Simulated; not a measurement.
# HfAg2PS4, a composed functional: a self-consistent calculation at fixed positions

Program: an electronic-structure code (development build), plane waves with its own PAW datasets. The cell is a crystal's, with a point defect. It was generated, and needn't be a real material.

## Input

Lengths are in Å, energies in eV and positions fractional. Keys for the starting density, mixing and convergence are left out.

```yaml
crystal:
  lattice:
    - [-3.0562, 3.111068, 3.828807]
    - [3.224923, -3.124514, 3.977032]
    - [3.133275, 3.201589, -3.839747]
  atoms:
    - { symbol: Hf, position: [0.502176, 0.506988, 0.997881] }
    - { symbol: Ag, position: [0.743584, 0.237526, 0.478006] }
    - { symbol: Ag, position: [0.23453, 0.73474, 0.442707] }
    - { symbol: P, position: [0.999695, 0.996945, 0.971157] }
    - { symbol: S, position: [0.328258, 0.339233, 0.379659] }
    - { symbol: S, position: [0.684813, 0.061859, 0.021474] }
    - { symbol: S, position: [0.946809, 0.957468, 0.61996] }
    - { symbol: S, position: [0.057814, 0.682304, 0.991196] }
kpoints:
  mp_grid: { grid: [4, 4, 4], shift: [0.5, 0.0, 0.0] }
magnetization:
  spin_polarized: false
scf:
  occupations: { method: fermi_dirac }
  lower_state_search: "off"
hamiltonian:
  pseudopotentials: { kind: paw }
  xc: { exchange: r2scan, correlation: pbe }
total_charge: -2
basis:
  ecutwfc: 500
```

## Result

- Free energy: -35293.7278 eV per cell, -4411.7160 eV per atom (its zero depends on the PAW datasets)
- Energy extrapolated to zero smearing: -35293.6126 eV per cell
- Valence electrons: 95
- k-points at the start of the run: 32
- Spin: not polarised

Electrons near each atom are the smooth valence density's integral over a sphere (radii in Å: Hf 1.40, Ag 1.40, P 1.39, S 1.32). The spheres may overlap, only waves up to 11 Å⁻¹ are summed, and the values aren't ionic charges.

| Atom | Electrons |
|---|---|
| Hf 1 | 23.88 |
| Ag 2 | 18.39 |
| Ag 3 | 18.33 |
| P 4 | 6.16 |
| S 5 | 5.69 |
| S 6 | 5.78 |
| S 7 | 5.94 |
| S 8 | 5.84 |

Long-wave Fourier components of the smooth valence density, as its integral over the cell times exp(-iG·r), in electrons:

| h k l | d, Å | Re | Im |
|---|---|---|---|
| 0 1 0 | 5.033 | -14.7 | 0.77 |
| 0 1 -1 | 4.917 | -17.1 | 1.60 |
| 1 0 0 | 4.896 | -13.2 | 0.38 |
| 1 0 -1 | 4.824 | -12.0 | -0.98 |
| 0 0 1 | 4.533 | -3.62 | -7.16 |
| 1 -1 0 | 4.423 | -4.54 | 1.71 |
| 1 1 -1 | 3.900 | -8.90 | 0.99 |
| 1 -1 -1 | 3.176 | 36.5 | -7.55 |
| 1 -1 1 | 3.156 | 37.3 | 6.95 |
| 1 1 0 | 2.998 | 44.5 | 12.0 |
| 0 2 -1 | 2.975 | 42.6 | -12.3 |
| 1 1 -2 | 2.917 | 41.7 | -1.70 |
| 2 0 -1 | 2.879 | 42.2 | -12.3 |
| 0 1 1 | 2.723 | -13.7 | 5.79 |

This state isn't known to be the ground state.
